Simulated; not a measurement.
# Pb2Sn2S4, a composed functional: a self-consistent calculation at fixed positions

Program: an electronic-structure code (development build), plane waves with its own PAW datasets. The cell is a known structure type with other elements put in, at an estimated volume. It was generated, and needn't be a real material.

## Input

Lengths are in Å, energies in eV and positions fractional. Keys for the starting density, mixing and convergence are left out.

```yaml
crystal:
  lattice:
    - [0.0, 5.965919, 0.0]
    - [5.965919, 0.0, 0.0]
    - [2.98296, 2.98296, -5.841089]
  atoms:
    - { symbol: Pb, position: [0.0, 0.0, 0.0] }
    - { symbol: Pb, position: [0.75, 0.25, 0.5] }
    - { symbol: Sn, position: [0.5, 0.5, 0.0] }
    - { symbol: Sn, position: [0.25, 0.75, 0.5] }
    - { symbol: S, position: [0.375, 0.393, 0.75] }
    - { symbol: S, position: [0.607, 0.125, 0.25] }
    - { symbol: S, position: [0.875, 0.857, 0.75] }
    - { symbol: S, position: [0.143, 0.625, 0.25] }
kpoints:
  mp_grid: { grid: [4, 4, 3], shift: [0.0, 0.0, 0.0] }
magnetization:
  spin_polarized: false
scf:
  occupations: { method: tetrahedron }
  lower_state_search: "off"
hamiltonian:
  pseudopotentials: { kind: paw }
  xc: { exchange: rpw86, correlation: vwn5 }
basis:
  ecutwfc: 420
```

## Result

- Free energy: -40170.2658 eV per cell, -5021.2832 eV per atom (its zero depends on the PAW datasets)
- Valence electrons: 80
- k-points at the start of the run: 17
- Spin: not polarised

Electrons near each atom are the smooth valence density's integral over a sphere (radii in Å: Pb 1.40, Sn 1.40, S 1.32). The spheres may overlap, only waves up to 11 Å⁻¹ are summed, and the values aren't ionic charges.

| Atom | Electrons |
|---|---|
| Pb 1 | 12.10 |
| Pb 2 | 12.10 |
| Sn 3 | 12.38 |
| Sn 4 | 12.38 |
| S 5 | 5.55 |
| S 6 | 5.55 |
| S 7 | 5.55 |
| S 8 | 5.55 |

Long-wave Fourier components of the smooth valence density, as its integral over the cell times exp(-iG·r), in electrons:

| h k l | d, Å | Re | Im |
|---|---|---|---|
| 0 1 0 | 5.313 | -1.06 | 1.06 |
| 1 0 0 | 5.313 | -1.06 | -1.06 |
| 0 1 1 | 5.313 | -1.06 | -1.06 |
| 1 0 1 | 5.313 | -1.06 | 1.06 |
| 1 1 2 | 3.420 | 34.9 | -13.2 |
| 1 -1 1 | 3.420 | 34.9 | 13.2 |
| 1 -1 -1 | 3.420 | 34.9 | -13.2 |
| 1 1 0 | 3.420 | 34.9 | 13.2 |
| 0 1 2 | 3.261 | -0.10 | 0.10 |
| 1 0 2 | 3.261 | -0.10 | -0.10 |
| 0 1 -1 | 3.261 | -0.10 | -0.10 |
| 1 0 -1 | 3.261 | -0.10 | 0.10 |
| 0 2 1 | 2.983 | 20.6 | 0.00 |
| 2 0 1 | 2.983 | 20.6 | 0.00 |

This state isn't known to be the ground state.
